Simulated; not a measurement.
# F6ZrV, a composed functional: a self-consistent calculation at fixed positions

Program: an electronic-structure code (development build), plane waves with its own PAW datasets. The cell is strained, with displaced atoms. It was generated, and needn't be a real material.

## Input

Lengths are in Å, energies in eV and positions fractional. Keys for the starting density, mixing and convergence are left out.

```yaml
crystal:
  lattice:
    - [-0.003572, 4.047627, 4.036469]
    - [4.029608, -0.007626, 4.040523]
    - [4.036485, 4.058559, -0.014503]
  atoms:
    - { symbol: F, position: [0.244736, 0.777869, 0.242133] }
    - { symbol: F, position: [0.253774, 0.748061, 0.759638] }
    - { symbol: F, position: [0.73924, 0.249154, 0.755576] }
    - { symbol: F, position: [0.75481, 0.23856, 0.230419] }
    - { symbol: F, position: [0.251575, 0.218618, 0.780924] }
    - { symbol: F, position: [0.761464, 0.754157, 0.24352] }
    - { symbol: Zr, position: [0.988149, 0.999051, 0.001998] }
    - { symbol: V, position: [0.503774, 0.508927, 0.505607] }
kpoints:
  mp_grid: { grid: [4, 4, 4], shift: [0.0, 0.5, 0.5] }
magnetization:
  spin_polarized: false
scf:
  occupations: { method: fermi_dirac }
  lower_state_search: "off"
hamiltonian:
  pseudopotentials: { kind: paw }
  xc: { exchange: { rpw86: 0.25, b88: 0.75 }, correlation: lda }
basis:
  ecutwfc: 420
```

## Result

- Free energy: -12127.5358 eV per cell, -1515.9420 eV per atom (its zero depends on the PAW datasets)
- Energy extrapolated to zero smearing: -12127.3569 eV per cell
- Valence electrons: 67
- k-points at the start of the run: 32
- Spin: not polarised

Electrons near each atom are the smooth valence density's integral over a sphere (radii in Å: F 0.96, Zr 1.40, V 1.40). The spheres may overlap, only waves up to 11 Å⁻¹ are summed, and the values aren't ionic charges.

| Atom | Electrons |
|---|---|
| F 1 | 6.77 |
| F 2 | 6.79 |
| F 3 | 6.79 |
| F 4 | 6.81 |
| F 5 | 6.78 |
| F 6 | 6.82 |
| Zr 7 | 10.89 |
| V 8 | 12.20 |

Long-wave Fourier components of the smooth valence density, as its integral over the cell times exp(-iG·r), in electrons:

| h k l | d, Å | Re | Im |
|---|---|---|---|
| 0 0 1 | 4.684 | 1.20 | 0.20 |
| 0 1 0 | 4.673 | 0.95 | 0.67 |
| 1 0 0 | 4.667 | -1.86 | 0.76 |
| 1 1 1 | 4.662 | -1.00 | 1.77 |
| 1 0 1 | 4.057 | 29.5 | -2.24 |
| 1 1 0 | 4.046 | 29.7 | -0.97 |
| 0 1 1 | 4.035 | 29.7 | -2.71 |
| 0 1 -1 | 2.871 | 3.43 | -0.67 |
| 1 1 2 | 2.862 | 2.93 | -2.68 |
| 1 0 -1 | 2.861 | 3.01 | 1.29 |
| 1 -1 0 | 2.860 | 2.88 | -1.40 |
| 2 1 1 | 2.858 | 2.70 | 0.41 |
| 1 2 1 | 2.853 | 2.80 | -3.68 |
| 1 0 2 | 2.449 | 0.46 | 0.55 |

This state isn't known to be the ground state.
